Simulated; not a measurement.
# CuO2Ca2Br2, r2SCAN: a self-consistent calculation at fixed positions

Program: an electronic-structure code (development build), plane waves with its own PAW datasets. The cell is a slab in vacuum. It was generated, and needn't be a real material.

## Input

Lengths are in Å, energies in eV and positions fractional. Keys for the starting density, mixing and convergence are left out.

```yaml
crystal:
  lattice:
    - [3.830523, 0.0, 0.0]
    - [-0.018353, -3.795671, 0.0]
    - [0.0, 0.0, 22.82906027]
  atoms:
    - { symbol: Cu, position: [0.231091, 0.197232, 0.49898596] }
    - { symbol: O, position: [0.200872, 0.706785, 0.48978062] }
    - { symbol: O, position: [0.689888, 0.213096, 0.4996453] }
    - { symbol: Ca, position: [0.6932, 0.778659, 0.56135932] }
    - { symbol: Ca, position: [0.742373, 0.763815, 0.440606] }
    - { symbol: Br, position: [0.263003, 0.206075, 0.37233245] }
    - { symbol: Br, position: [0.178845, 0.160216, 0.62766755] }
kpoints:
  mp_grid: { grid: [5, 5, 1], shift: [0.5, 0.0, 0.0] }
magnetization:
  spin_polarized: true
scf:
  occupations: { method: fermi_dirac }
hamiltonian:
  pseudopotentials: { kind: paw }
  xc: r2scan
efield:
  axis: 3
  dipole_correction: true
basis:
  ecutwfc: 500
```

## Result

- Free energy: -17005.8764 eV per cell, -2429.4109 eV per atom (its zero depends on the PAW datasets)
- Energy extrapolated to zero smearing: -17005.8624 eV per cell
- Valence electrons: 65
- k-points at the start of the run: 13
- Spin: collinear, with every site's spin moment under 0.01 μB

Electrons near each atom are the smooth valence density's integral over a sphere (radii in Å: Cu 1.40, O 0.95, Ca 1.40, Br 1.40). The spheres may overlap, only waves up to 11 Å⁻¹ are summed, and the values aren't ionic charges.

| Atom | Electrons |
|---|---|
| Cu 1 | 19.61 |
| O 2 | 5.80 |
| O 3 | 5.84 |
| Ca 4 | 8.61 |
| Ca 5 | 8.78 |
| Br 6 | 6.14 |
| Br 7 | 6.15 |

Long-wave Fourier components of the smooth valence density, as its integral over the cell times exp(-iG·r), in electrons:

| h k l | d, Å | Re | Im |
|---|---|---|---|
| 0 0 1 | 22.829 | -58.7 | -0.43 |
| 0 0 2 | 11.415 | 43.5 | 0.90 |
| 0 0 3 | 7.610 | -27.8 | -1.41 |
| 0 0 4 | 5.707 | 18.3 | 1.94 |
| 0 0 5 | 4.566 | -16.2 | -2.45 |
| 1 0 0 | 3.830 | 0.35 | -10.8 |
| 0 0 6 | 3.805 | 17.7 | 2.89 |
| 0 1 0 | 3.796 | 10.1 | -9.24 |
| 1 0 1 | 3.778 | -0.69 | 9.93 |
| 1 0 -1 | 3.778 | 0.51 | 8.60 |
| 0 1 1 | 3.744 | -9.07 | 8.95 |
| 0 1 -1 | 3.744 | -8.75 | 6.82 |
| 1 0 2 | 3.631 | 0.60 | -6.66 |
| 1 0 -2 | 3.631 | -1.38 | -5.75 |

This state isn't known to be the ground state.
